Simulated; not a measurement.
# Ba4Ge2BGaN2, PBE: a self-consistent calculation at fixed positions

Program: an electronic-structure code (development build), plane waves with its own PAW datasets. The cell is a crystal's, with a point defect. It was generated, and needn't be a real material.

## Input

Lengths are in Å, energies in eV and positions fractional. Keys for the starting density, mixing and convergence are left out.

```yaml
crystal:
  lattice:
    - [7.187759, 0.090443, 0.163781]
    - [0.052527, 4.166303, 0.018212]
    - [-2.787774, 0.000543, 8.461556]
  atoms:
    - { symbol: Ba, position: [0.795298, 0.248365, 0.037074] }
    - { symbol: Ba, position: [0.187787, 0.758583, 0.965147] }
    - { symbol: Ba, position: [0.847907, 0.286207, 0.641379] }
    - { symbol: Ba, position: [0.190539, 0.675449, 0.41261] }
    - { symbol: Ge, position: [0.363782, 0.240161, 0.702671] }
    - { symbol: Ge, position: [0.643368, 0.786212, 0.287376] }
    - { symbol: B, position: [0.46828, 0.277188, 0.209951] }
    - { symbol: Ga, position: [0.514175, 0.727869, 0.741938] }
    - { symbol: "N", position: [0.171806, 0.273372, 0.172493] }
    - { symbol: "N", position: [0.810967, 0.752542, 0.831938] }
kpoints:
  mp_grid: { grid: [3, 4, 2], shift: [0.5, 0.5, 0.5] }
magnetization:
  spin_polarized: false
scf:
  occupations: { method: fermi_dirac }
  lower_state_search: "off"
hamiltonian:
  pseudopotentials: { kind: paw }
  xc: pbe
basis:
  ecutwfc: 420
```

## Result

- Free energy: -37097.3818 eV per cell, -3709.7382 eV per atom (its zero depends on the PAW datasets)
- Energy extrapolated to zero smearing: -37097.3448 eV per cell
- Valence electrons: 94
- k-points at the start of the run: 12
- Spin: not polarised

Electrons near each atom are the smooth valence density's integral over a sphere (radii in Å: Ba 1.40, Ge 1.40, B 1.15, Ga 1.40, N 1.02). The spheres may overlap, only waves up to 11 Å⁻¹ are summed, and the values aren't ionic charges.

| Atom | Electrons |
|---|---|
| Ba 1 | 7.44 |
| Ba 2 | 7.45 |
| Ba 3 | 7.43 |
| Ba 4 | 7.42 |
| Ge 5 | 13.15 |
| Ge 6 | 12.76 |
| B 7 | 2.25 |
| Ga 8 | 12.34 |
| N 9 | 4.58 |
| N 10 | 4.72 |

Long-wave Fourier components of the smooth valence density, as its integral over the cell times exp(-iG·r), in electrons:

| h k l | d, Å | Re | Im |
|---|---|---|---|
| 0 0 1 | 8.523 | 1.79 | 11.4 |
| 1 0 0 | 6.876 | -14.4 | 0.48 |
| 1 0 -1 | 6.328 | 1.43 | 10.9 |
| 1 0 1 | 4.721 | 10.7 | -5.42 |
| 0 0 2 | 4.261 | -25.1 | -3.81 |
| 1 0 -2 | 4.213 | 28.2 | -6.08 |
| 0 1 0 | 4.165 | -2.42 | 7.75 |
| 0 1 1 | 3.754 | 7.59 | -2.73 |
| 0 1 -1 | 3.731 | -3.95 | 1.16 |
| 1 1 0 | 3.605 | -10.3 | -5.72 |
| 2 0 -1 | 3.570 | 22.4 | -10.7 |
| 1 -1 0 | 3.522 | 7.02 | 11.2 |
| 1 1 -1 | 3.509 | 3.11 | -2.72 |
| 1 -1 -1 | 3.450 | -9.18 | -4.39 |

This state isn't known to be the ground state.
